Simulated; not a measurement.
# ScPd3, a composed functional: a self-consistent calculation at fixed positions

Program: an electronic-structure code (development build), plane waves with its own PAW datasets. The cell is a known structure type with other elements put in, then strained and with its atoms displaced. It was generated, and needn't be a real material.

## Input

Lengths are in Å, energies in eV and positions fractional. Keys for the starting density, mixing and convergence are left out.

```yaml
crystal:
  lattice:
    - [4.000898, -0.047913, -0.003741]
    - [-0.047913, 4.04596, 0.005986]
    - [-0.003741, 0.005986, 3.988414]
  atoms:
    - { symbol: Sc, position: [0.98295, 0.022898, 0.017239] }
    - { symbol: Pd, position: [0.023644, 0.502323, 0.534188] }
    - { symbol: Pd, position: [0.471237, 0.990804, 0.506774] }
    - { symbol: Pd, position: [0.484617, 0.469798, 0.986923] }
kpoints:
  mp_grid: { grid: [5, 5, 5], shift: [0.0, 0.5, 0.0] }
magnetization:
  spin_polarized: false
scf:
  occupations: { method: fermi_dirac, width: 0.0789 }
  lower_state_search: "off"
hamiltonian:
  pseudopotentials: { kind: paw }
  xc: { exchange: slater, correlation: vwn5 }
basis:
  ecutwfc: 420
```

## Result

- Free energy: -22627.6540 eV per cell, -5656.9135 eV per atom (its zero depends on the PAW datasets)
- Energy extrapolated to zero smearing: -22627.6279 eV per cell
- Valence electrons: 65
- k-points at the start of the run: 63
- Spin: not polarised

Electrons near each atom are the smooth valence density's integral over a sphere (radii in Å: Sc 1.40, Pd 1.40). The spheres may overlap, only waves up to 11 Å⁻¹ are summed, and the values aren't ionic charges.

| Atom | Electrons |
|---|---|
| Sc 1 | 9.68 |
| Pd 2 | 17.40 |
| Pd 3 | 17.38 |
| Pd 4 | 17.40 |

Long-wave Fourier components of the smooth valence density, as its integral over the cell times exp(-iG·r), in electrons:

| h k l | d, Å | Re | Im |
|---|---|---|---|
| 0 1 0 | 4.045 | -6.10 | -2.78 |
| 1 0 0 | 4.000 | -6.13 | -5.10 |
| 0 0 1 | 3.988 | -5.98 | 3.87 |
| 1 -1 0 | 2.879 | -5.23 | 0.58 |
| 0 1 1 | 2.844 | -5.20 | -7.22 |
| 0 1 -1 | 2.836 | -5.22 | -0.34 |
| 1 0 -1 | 2.827 | -5.49 | 2.81 |
| 1 0 1 | 2.822 | -4.31 | 3.48 |
| 1 1 0 | 2.811 | -5.08 | 2.06 |
| 1 -1 -1 | 2.338 | 31.6 | 2.38 |
| 1 -1 1 | 2.330 | 31.4 | -1.77 |
| 1 1 1 | 2.299 | 30.1 | 0.97 |
| 1 1 -1 | 2.297 | 30.9 | 5.09 |
| 0 2 0 | 2.022 | 25.9 | 2.27 |

This state isn't known to be the ground state.
